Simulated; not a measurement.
# PbTiO3, a composed functional: a self-consistent calculation at fixed positions

Program: an electronic-structure code (development build), plane waves with its own PAW datasets. The cell is strained, with displaced atoms. It was generated, and needn't be a real material.

## Input

Lengths are in Å, energies in eV and positions fractional. Keys for the starting density, mixing and convergence are left out.

```yaml
crystal:
  lattice:
    - [4.029149, 0.003618, 0.027073]
    - [0.003618, 3.99019, -0.029149]
    - [0.027524, -0.029634, 3.992738]
  atoms:
    - { symbol: Pb, position: [0.978182, 0.995362, 0.055153] }
    - { symbol: Ti, position: [0.478297, 0.454461, 0.514588] }
    - { symbol: O, position: [0.509313, 0.507057, 0.078414] }
    - { symbol: O, position: [0.51249, 0.986209, 0.536714] }
    - { symbol: O, position: [0.013665, 0.512869, 0.543474] }
kpoints:
  mp_grid: { grid: [3, 3, 3], shift: [0, 0, 0] }
magnetization:
  spin_polarized: false
scf:
  occupations: { method: fermi_dirac }
hamiltonian:
  pseudopotentials: { kind: paw }
  xc:
    exchange: pbe
    correlation: pbe
    exx: { coeff: 0.105, omega: 0.15 }
basis:
  ecutwfc: 420
```

## Result

The hybrid ran on the mesh above. Its free energy and density were then corrected to a 5×5×5 mesh, by adding the change that a PBE run showed between the two meshes.

- Free energy: -16113.0762 eV per cell, -3222.6152 eV per atom (its zero depends on the PAW datasets)
- Valence electrons: 44
- k-points at the start of the run: 14
- Spin: not polarised

Electrons near each atom are the smooth valence density's integral over a sphere (radii in Å: Pb 1.40, Ti 1.40, O 0.95). The spheres may overlap, only waves up to 11 Å⁻¹ are summed, and the values aren't ionic charges.

| Atom | Electrons |
|---|---|
| Pb 1 | 11.74 |
| Ti 2 | 12.08 |
| O 3 | 5.74 |
| O 4 | 5.70 |
| O 5 | 5.69 |

Long-wave Fourier components of the smooth valence density, as the integral over the cell of the density times exp(-iG·r), in electrons:

| h k l | d, Å | Re | Im |
|---|---|---|---|
| 1 0 0 | 4.029 | -4.36 | 0.35 |
| 0 0 1 | 3.992 | -5.22 | -2.30 |
| 0 1 0 | 3.990 | -4.02 | -1.08 |
| 1 0 1 | 2.855 | 10.1 | 1.39 |
| 0 1 -1 | 2.843 | 9.11 | 2.65 |
| 1 1 0 | 2.838 | 8.83 | 4.24 |
| 1 -1 0 | 2.832 | 9.40 | 0.41 |
| 1 0 -1 | 2.817 | 8.89 | 2.76 |
| 0 1 1 | 2.801 | 9.29 | 0.54 |
| 1 -1 1 | 2.332 | 9.92 | -4.17 |
| 1 1 -1 | 2.314 | 10.3 | 2.50 |
| 1 1 1 | 2.312 | 9.81 | -7.29 |
| 1 -1 -1 | 2.288 | 9.46 | 5.54 |
| 2 0 0 | 2.014 | 17.9 | 1.08 |

This state isn't known to be the ground state.
